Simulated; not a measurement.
# Cu12Al24, PBE: a self-consistent calculation at fixed positions

Program: an electronic-structure code (development build), plane waves with its own PAW datasets. The cell is a slab in vacuum. It was generated, and needn't be a real material.

## Input

Lengths are in Å, energies in eV and positions fractional. Keys for the starting density, mixing and convergence are left out.

```yaml
crystal:
  lattice:
    - [5.051059, 0.0, 0.0]
    - [1.260508, 4.882343, 0.0]
    - [0.0, 0.0, 38.80824528]
  atoms:
    - { symbol: Cu, position: [0.732698, 0.722235, 0.27935635] }
    - { symbol: Cu, position: [0.333172, 0.297425, 0.37575284] }
    - { symbol: Cu, position: [0.992897, 0.920444, 0.47803377] }
    - { symbol: Cu, position: [0.594502, 0.511139, 0.57789024] }
    - { symbol: Cu, position: [0.254308, 0.088638, 0.67590616] }
    - { symbol: Cu, position: [0.920485, 0.669943, 0.77132788] }
    - { symbol: Cu, position: [0.881532, 0.88503, 0.22089108] }
    - { symbol: Cu, position: [0.53153, 0.4609, 0.32869754] }
    - { symbol: Cu, position: [0.160783, 0.090555, 0.42366379] }
    - { symbol: Cu, position: [0.777683, 0.68273, 0.52636048] }
    - { symbol: Cu, position: [0.348057, 0.306206, 0.62845534] }
    - { symbol: Cu, position: [0.018899, 0.922893, 0.72170251] }
    - { symbol: Al, position: [0.741026, 0.465251, 0.21902562] }
    - { symbol: Al, position: [0.424211, 0.001858, 0.31941385] }
    - { symbol: Al, position: [0.974978, 0.646814, 0.4131523] }
    - { symbol: Al, position: [0.680516, 0.223363, 0.52538493] }
    - { symbol: Al, position: [0.240582, 0.814275, 0.61409537] }
    - { symbol: Al, position: [0.88141, 0.420291, 0.71232306] }
    - { symbol: Al, position: [0.233212, 0.57932, 0.27838313] }
    - { symbol: Al, position: [0.913328, 0.194359, 0.37334316] }
    - { symbol: Al, position: [0.505393, 0.75017, 0.46309844] }
    - { symbol: Al, position: [0.166797, 0.41765, 0.56815187] }
    - { symbol: Al, position: [0.834248, 0.908646, 0.66381105] }
    - { symbol: Al, position: [0.429859, 0.548986, 0.76322606] }
    - { symbol: Al, position: [0.889593, 0.168266, 0.28142579] }
    - { symbol: Al, position: [0.451902, 0.739676, 0.38777632] }
    - { symbol: Al, position: [0.14458, 0.323678, 0.48775657] }
    - { symbol: Al, position: [0.777076, 0.899083, 0.58493942] }
    - { symbol: Al, position: [0.386336, 0.524167, 0.67594353] }
    - { symbol: Al, position: [0.030445, 0.123714, 0.78097438] }
    - { symbol: Al, position: [0.33835, 0.06661, 0.23809362] }
    - { symbol: Al, position: [0.987748, 0.629414, 0.34211855] }
    - { symbol: Al, position: [0.624561, 0.298136, 0.42297164] }
    - { symbol: Al, position: [0.246853, 0.837301, 0.53342057] }
    - { symbol: Al, position: [0.84072, 0.462101, 0.63480615] }
    - { symbol: Al, position: [0.461614, 0.096716, 0.73284231] }
kpoints:
  mp_grid: { grid: [4, 4, 1], shift: [0.0, 0.0, 0.0] }
magnetization:
  spin_polarized: false
scf:
  occupations: { method: fermi_dirac }
  lower_state_search: "off"
hamiltonian:
  pseudopotentials: { kind: paw }
  xc: pbe
efield:
  axis: 3
  dipole_correction: true
basis:
  ecutwfc: 420
```

## Result

- Free energy: -92398.4219 eV per cell, -2566.6228 eV per atom (its zero depends on the PAW datasets)
- Energy extrapolated to zero smearing: -92398.1848 eV per cell
- Valence electrons: 300
- k-points at the start of the run: 10
- Spin: not polarised

Electrons near each atom are the smooth valence density's integral over a sphere (radii in Å: Cu 1.40, Al 1.40). The spheres may overlap, only waves up to 11 Å⁻¹ are summed, and the values aren't ionic charges.

| Atom | Electrons |
|---|---|
| Cu 1 | 18.80 |
| Cu 2 | 19.13 |
| Cu 3 | 18.72 |
| Cu 4 | 18.98 |
| Cu 5 | 18.93 |
| Cu 6 | 18.52 |
| Cu 7 | 18.40 |
| Cu 8 | 18.83 |
| Cu 9 | 18.92 |
| Cu 10 | 18.80 |
| Cu 11 | 18.98 |
| Cu 12 | 18.83 |
| Al 13 | 1.83 |
| Al 14 | 2.08 |
| Al 15 | 2.10 |
| Al 16 | 2.10 |
| Al 17 | 2.21 |
| Al 18 | 2.05 |
| Al 19 | 2.04 |
| Al 20 | 2.38 |
| Al 21 | 1.98 |
| Al 22 | 2.19 |
| Al 23 | 2.13 |
| Al 24 | 1.93 |
| Al 25 | 1.99 |
| Al 26 | 2.23 |
| Al 27 | 1.96 |
| Al 28 | 2.18 |
| Al 29 | 2.28 |
| Al 30 | 1.88 |
| Al 31 | 1.82 |
| Al 32 | 2.14 |
| Al 33 | 2.26 |
| Al 34 | 2.07 |
| Al 35 | 2.16 |
| Al 36 | 2.07 |

Long-wave Fourier components of the smooth valence density, as its integral over the cell times exp(-iG·r), in electrons:

| h k l | d, Å | Re | Im |
|---|---|---|---|
| 0 0 1 | 38.808 | -153 | 1.61 |
| 0 0 2 | 19.404 | -46.4 | -1.97 |
| 0 0 3 | 12.936 | 37.5 | -2.76 |
| 0 0 4 | 9.702 | 30.1 | 3.36 |
| 0 0 5 | 7.762 | -0.20 | 5.70 |
| 0 0 6 | 6.468 | -20.0 | -7.83 |
| 0 0 7 | 5.544 | -15.4 | -0.07 |
| 1 0 0 | 4.891 | 23.1 | 4.40 |
| 0 1 0 | 4.882 | 6.33 | 20.6 |
| 1 0 1 | 4.852 | 32.0 | 35.0 |
| 1 0 -1 | 4.852 | -19.5 | -7.57 |
| 0 0 8 | 4.851 | 11.3 | -1.96 |
| 0 1 1 | 4.844 | 7.05 | 15.3 |
| 0 1 -1 | 4.844 | 0.78 | 4.70 |

This state isn't known to be the ground state.
